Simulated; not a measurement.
# MoS, a composed functional: a self-consistent calculation at fixed positions

Program: an electronic-structure code (development build), plane waves with its own PAW datasets. The cell is a known structure type with other elements put in, at an estimated volume. It was generated, and needn't be a real material.

## Input

Lengths are in Å, energies in eV and positions fractional. Keys for the starting density, mixing and convergence are left out.

```yaml
crystal:
  lattice:
    - [0.0, 2.569183, 2.569183]
    - [2.569183, 0.0, 2.569183]
    - [2.569183, 2.569183, 0.0]
  atoms:
    - { symbol: Mo, position: [0.0, 0.0, 0.0] }
    - { symbol: S, position: [0.5, 0.5, 0.5] }
kpoints:
  mp_grid: { grid: [6, 6, 6], shift: [0.0, 0.0, 0.0] }
magnetization:
  spin_polarized: false
scf:
  occupations: { method: fermi_dirac }
  lower_state_search: "off"
hamiltonian:
  pseudopotentials: { kind: paw }
  xc: { exchange: { b88: 0.27, pbe: 0.73 }, correlation: pbe }
basis:
  ecutwfc: 420
```

## Result

- Free energy: -5862.6278 eV per cell, -2931.3139 eV per atom (its zero depends on the PAW datasets)
- Energy extrapolated to zero smearing: -5862.5748 eV per cell
- Valence electrons: 20
- k-points at the start of the run: 16
- Spin: not polarised

Electrons near each atom are the smooth valence density's integral over a sphere (radii in Å: Mo 1.40, S 1.32). The spheres may overlap, only waves up to 11 Å⁻¹ are summed, and the values aren't ionic charges.

| Atom | Electrons |
|---|---|
| Mo 1 | 12.51 |
| S 2 | 5.57 |

Long-wave Fourier components of the smooth valence density, as its integral over the cell times exp(-iG·r), in electrons:

| h k l | d, Å | Re | Im |
|---|---|---|---|
| 0 0 1 | 2.967 | 5.07 | 0.00 |
| 0 1 0 | 2.967 | 5.07 | 0.00 |
| 1 0 0 | 2.967 | 5.07 | 0.00 |
| 1 1 1 | 2.967 | 5.07 | 0.00 |
| 0 1 1 | 2.569 | 8.29 | 0.00 |
| 1 0 1 | 2.569 | 8.29 | 0.00 |
| 1 1 0 | 2.569 | 8.29 | 0.00 |
| 0 1 -1 | 1.817 | 4.09 | 0.00 |
| 1 0 -1 | 1.817 | 4.09 | 0.00 |
| 1 1 2 | 1.817 | 4.09 | 0.00 |
| 1 -1 0 | 1.817 | 4.09 | 0.00 |
| 1 2 1 | 1.817 | 4.09 | 0.00 |
| 2 1 1 | 1.817 | 4.09 | 0.00 |
| 0 1 2 | 1.549 | 2.43 | 0.00 |

This state isn't known to be the ground state.
